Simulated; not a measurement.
# UN, PBEsol +U with spin-orbit coupling: a self-consistent calculation at fixed positions

Program: an electronic-structure code (development build), plane waves with its own PAW datasets. The cell is a known structure type with other elements put in, at an estimated volume. It was generated, and needn't be a real material.

## Input

Lengths are in Å, energies in eV and positions fractional. Keys for the starting density, mixing and convergence are left out.

```yaml
crystal:
  lattice:
    - [0.0, 2.481945, 2.481945]
    - [2.481945, 0.0, 2.481945]
    - [2.481945, 2.481945, 0.0]
  atoms:
    - { symbol: U, position: [0.0, 0.0, 0.0], spin: 2, spin_axis: [0.58274, -0.3274, -0.74379] }
    - { symbol: "N", position: [0.5, 0.5, 0.5] }
kpoints:
  mp_grid: { grid: [6, 6, 6], shift: [0.0, 0.0, 0.0] }
magnetization:
  noncollinear: true
  spin_orbit: true
scf:
  occupations: { method: fermi_dirac }
hamiltonian:
  pseudopotentials: { kind: paw_fr }
  xc: pbesol
  hubbard:
    projectors: all-electron-ortho-atomic
    sites: [{ species: U, l: f, u_eff: 6.66 }]
basis:
  ecutwfc: 420
```

## Result

- Free energy: -14367.4046 eV per cell, -7183.7023 eV per atom (its zero depends on the PAW datasets)
- Energy extrapolated to zero smearing: -14367.3985 eV per cell
- Valence electrons: 19
- k-points at the start of the run: 112
- Spin: spinor wavefunctions
- Total spin moment of the cell: about (0.3, -0.3, -0.7) μB

Electrons near each atom are the smooth valence density's integral over a sphere (radii in Å: U 1.40, N 1.02). The spheres may overlap, only waves up to 11 Å⁻¹ are summed, and the values aren't ionic charges. The spin moments are the program's own, under a smooth weight round each atom that overlaps its neighbours', so an atom can show some of a neighbour's spin and they needn't add up to the total.

| Atom | Electrons | Spin moment (x, y, z), μB |
|---|---|---|
| U 1 | 10.94 | 0.23, -0.21, -0.60 |
| N 2 | 4.91 | 0.01, -0.01, -0.02 |

Eigenvalues of the Hubbard occupation matrices (spin and orbital together):

- U 1 5f: 0.02 0.02 0.02 0.02 0.02 0.03 0.04 0.04 0.04 0.04 0.06 0.06 0.98 0.98

Long-wave Fourier components of the smooth valence density, as the integral over the cell of the density times exp(-iG·r), in electrons:

| h k l | d, Å | Re | Im |
|---|---|---|---|
| 0 0 1 | 2.866 | 1.70 | 0.00 |
| 0 1 0 | 2.866 | 1.68 | 0.00 |
| 1 0 0 | 2.866 | 1.69 | 0.00 |
| 1 1 1 | 2.866 | 1.70 | 0.00 |
| 0 1 1 | 2.482 | 6.59 | 0.00 |
| 1 0 1 | 2.482 | 6.59 | 0.00 |
| 1 1 0 | 2.482 | 6.58 | 0.00 |
| 0 1 -1 | 1.755 | 2.67 | 0.00 |
| 1 0 -1 | 1.755 | 2.66 | 0.00 |
| 1 1 2 | 1.755 | 2.68 | 0.00 |
| 1 -1 0 | 1.755 | 2.67 | 0.00 |
| 1 2 1 | 1.755 | 2.67 | 0.00 |
| 2 1 1 | 1.755 | 2.66 | 0.00 |
| 0 1 2 | 1.497 | -0.71 | 0.00 |

This state isn't known to be the ground state. An open f shell has many self-consistent states, and a run often ends in a higher one.
